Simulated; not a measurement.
# BeH4, r2SCAN0: a self-consistent calculation at fixed positions

Program: an electronic-structure code (development build), plane waves with its own PAW datasets. The system is an isolated atom, molecule or cluster in a periodic box.

## Input

Lengths are in Å, energies in eV and positions fractional. Keys for the starting density, mixing and convergence are left out.

```yaml
crystal:
  lattice:
    - [9.821763, 0.0, 0.0]
    - [0.0, 9.668406, 0.0]
    - [0.0, 0.0, 9.548503]
  atoms:
    - { symbol: Be, position: [0.493314658, 0.482134665, 0.534385377] }
    - { symbol: H, position: [0.486053045, 0.604057412, 0.599085451] }
    - { symbol: H, position: [0.610239667, 0.426973089, 0.55744973] }
    - { symbol: H, position: [0.469786096, 0.4999331, 0.400914549] }
    - { symbol: H, position: [0.389760333, 0.395942588, 0.592093227] }
kpoints:
  mp_grid: { grid: [1, 1, 1], shift: [0, 0, 0] }
magnetization:
  spin_polarized: false
scf:
  occupations: { method: fermi_dirac, width: 0.0154 }
hamiltonian:
  pseudopotentials: { kind: paw }
  xc: r2scan0
basis:
  ecutwfc: 500
```

## Result

- Free energy: -148.5077 eV per cell, -29.7015 eV per atom (its zero depends on the PAW datasets)
- Valence electrons: 6
- k-points at the start of the run: 1
- Spin: not polarised

Electrons near each atom are the smooth valence density's integral over a sphere (radii in Å: Be 1.31, H 0.66). The spheres may overlap, only waves up to 11 Å⁻¹ are summed, and the values aren't ionic charges.

| Atom | Electrons |
|---|---|
| Be 1 | 2.71 |
| H 2 | 0.61 |
| H 3 | 0.63 |
| H 4 | 0.62 |
| H 5 | 0.57 |

Long-wave Fourier components of the smooth valence density, as its integral over the cell times exp(-iG·r), in electrons:

| h k l | d, Å | Re | Im |
|---|---|---|---|
| 1 0 0 | 9.822 | -5.15 | -0.33 |
| 0 1 0 | 9.668 | -5.05 | -0.61 |
| 0 0 1 | 9.549 | -4.99 | 1.24 |
| 1 1 0 | 6.890 | 4.27 | 0.58 |
| 1 -1 0 | 6.890 | 4.43 | -0.13 |
| 1 0 1 | 6.846 | 4.23 | -0.76 |
| 1 0 -1 | 6.846 | 4.34 | 1.22 |
| 0 1 1 | 6.794 | 4.41 | -0.35 |
| 0 1 -1 | 6.794 | 4.02 | 1.44 |
| 1 1 1 | 5.587 | -3.57 | 0.16 |
| 1 1 -1 | 5.587 | -3.58 | -1.12 |
| 1 -1 1 | 5.587 | -3.49 | 0.95 |
| 1 -1 -1 | 5.587 | -3.86 | -0.59 |
| 2 0 0 | 4.911 | 3.22 | 0.54 |

This state isn't known to be the ground state.
